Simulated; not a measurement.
# Ca2CdSn, PBE with spin-orbit coupling: a self-consistent calculation at fixed positions

Program: an electronic-structure code (development build), plane waves with its own PAW datasets. The cell is a known structure type with other elements put in, then strained and with its atoms displaced. It was generated, and needn't be a real material.

## Input

Lengths are in Å, energies in eV and positions fractional. Keys for the starting density, mixing and convergence are left out.

```yaml
crystal:
  lattice:
    - [0.004488, 3.775727, 3.791447]
    - [3.857223, -0.028238, 3.824173]
    - [3.860481, 3.811711, -0.031496]
  atoms:
    - { symbol: Ca, position: [0.470618, 0.489626, 0.526982] }
    - { symbol: Cd, position: [0.751268, 0.774063, 0.761813] }
    - { symbol: Sn, position: [0.975298, 0.046832, 0.021176] }
    - { symbol: Ca, position: [0.197924, 0.335762, 0.290412] }
kpoints:
  mp_grid: { grid: [4, 4, 4], shift: [0.0, 0.0, 0.5] }
magnetization:
  noncollinear: true
  spin_orbit: true
scf:
  occupations: { method: fermi_dirac }
hamiltonian:
  pseudopotentials: { kind: paw_fr }
  xc: pbe
basis:
  ecutwfc: 420
```

## Result

- Free energy: -17917.8825 eV per cell, -4479.4706 eV per atom (its zero depends on the PAW datasets)
- Energy extrapolated to zero smearing: -17917.8337 eV per cell
- Valence electrons: 54
- k-points at the start of the run: 32
- Spin: spinor wavefunctions, with every site's spin moment under 0.01 μB

Electrons near each atom are the smooth valence density's integral over a sphere (radii in Å: Ca 1.40, Cd 1.40, Sn 1.40). The spheres may overlap, only waves up to 11 Å⁻¹ are summed, and the values aren't ionic charges.

| Atom | Electrons |
|---|---|
| Ca 1 | 8.47 |
| Cd 2 | 18.71 |
| Sn 3 | 12.20 |
| Ca 4 | 8.49 |

Long-wave Fourier components of the smooth valence density, as its integral over the cell times exp(-iG·r), in electrons:

| h k l | d, Å | Re | Im |
|---|---|---|---|
| 0 0 1 | 4.449 | 2.85 | 9.21 |
| 0 1 0 | 4.444 | 1.73 | 6.47 |
| 1 1 1 | 4.400 | 2.53 | -13.0 |
| 1 0 0 | 4.393 | 5.89 | 9.89 |
| 0 1 1 | 3.857 | -4.19 | 3.47 |
| 1 1 0 | 3.823 | -5.63 | 4.15 |
| 1 0 1 | 3.807 | -5.60 | 1.10 |
| 0 1 -1 | 2.721 | 29.7 | -2.39 |
| 1 2 1 | 2.716 | 25.6 | -12.2 |
| 1 0 -1 | 2.715 | 28.6 | 7.49 |
| 1 1 2 | 2.712 | 27.6 | -10.5 |
| 1 -1 0 | 2.707 | 27.3 | 9.47 |
| 2 1 1 | 2.675 | 29.0 | -3.18 |
| 0 1 2 | 2.326 | 1.65 | -10.3 |

This state isn't known to be the ground state.
